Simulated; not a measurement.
# VO2Li, a composed functional: a self-consistent calculation at fixed positions

Program: an electronic-structure code (development build), plane waves with its own PAW datasets. The cell is strained, with displaced atoms. It was generated, and needn't be a real material.

## Input

Lengths are in Å, energies in eV and positions fractional. Keys for the starting density, mixing and convergence are left out.

```yaml
crystal:
  lattice:
    - [2.884607, 0.099283, 0.022637]
    - [-1.356322, 2.431376, -0.062633]
    - [-1.374354, 0.674523, 4.883488]
  atoms:
    - { symbol: V, position: [0.497495, 0.517119, 0.500569], spin: 2.0 }
    - { symbol: O, position: [0.245103, 0.753599, 0.734029] }
    - { symbol: O, position: [0.765336, 0.243336, 0.272299] }
    - { symbol: Li, position: [0.002251, 0.02109, 0.00257] }
kpoints:
  mp_grid: { grid: [7, 7, 4], shift: [0, 0, 0] }
magnetization:
  spin_polarized: true
scf:
  occupations: { method: fermi_dirac }
hamiltonian:
  pseudopotentials: { kind: paw }
  xc:
    exchange: pbe
    correlation: pbe
    exx: { coeff: 0.173, omega: 0.209 }
basis:
  ecutwfc: 420
```

## Result

- Free energy: -4255.2007 eV per cell, -1063.8002 eV per atom (its zero depends on the PAW datasets)
- Energy extrapolated to zero smearing: -4255.2006 eV per cell
- Valence electrons: 28
- k-points at the start of the run: 99
- Spin: collinear
- Total spin moment of the cell: about 2.0 μB

Electrons near each atom are the smooth valence density's integral over a sphere (radii in Å: V 1.40, O 0.95, Li 1.40). The spheres may overlap, only waves up to 11 Å⁻¹ are summed, and the values aren't ionic charges. The spin moments are the program's own, from other spheres that don't overlap.

| Atom | Electrons | Spin moment, μB |
|---|---|---|
| V 1 | 13.05 | 1.45 |
| O 2 | 5.80 | 0.03 |
| O 3 | 5.81 | 0.03 |
| Li 4 | 3.39 | 0.00 |

Long-wave Fourier components of the smooth valence density, as its integral over the cell times exp(-iG·r), in electrons:

| h k l | d, Å | Re | Im |
|---|---|---|---|
| 0 0 1 | 4.908 | -9.57 | 0.03 |
| 1 0 0 | 2.527 | -4.99 | -0.15 |
| 0 1 0 | 2.458 | -5.06 | 0.53 |
| 0 0 2 | 2.454 | 1.29 | 0.20 |
| 1 0 -1 | 2.429 | 0.98 | 0.24 |
| 1 -1 -1 | 2.371 | -4.96 | -0.65 |
| 1 -1 0 | 2.321 | 1.00 | 1.34 |
| 0 1 1 | 2.316 | 0.98 | -0.92 |
| 1 0 1 | 2.100 | 14.0 | -0.31 |
| 0 1 -1 | 2.095 | 14.0 | -0.61 |
| 1 -1 -2 | 1.988 | 13.1 | 0.94 |
| 1 0 -2 | 1.941 | -3.08 | -0.10 |
| 1 -1 1 | 1.902 | -2.77 | -0.59 |
| 0 1 2 | 1.856 | -2.69 | 0.34 |

This state isn't known to be the ground state.
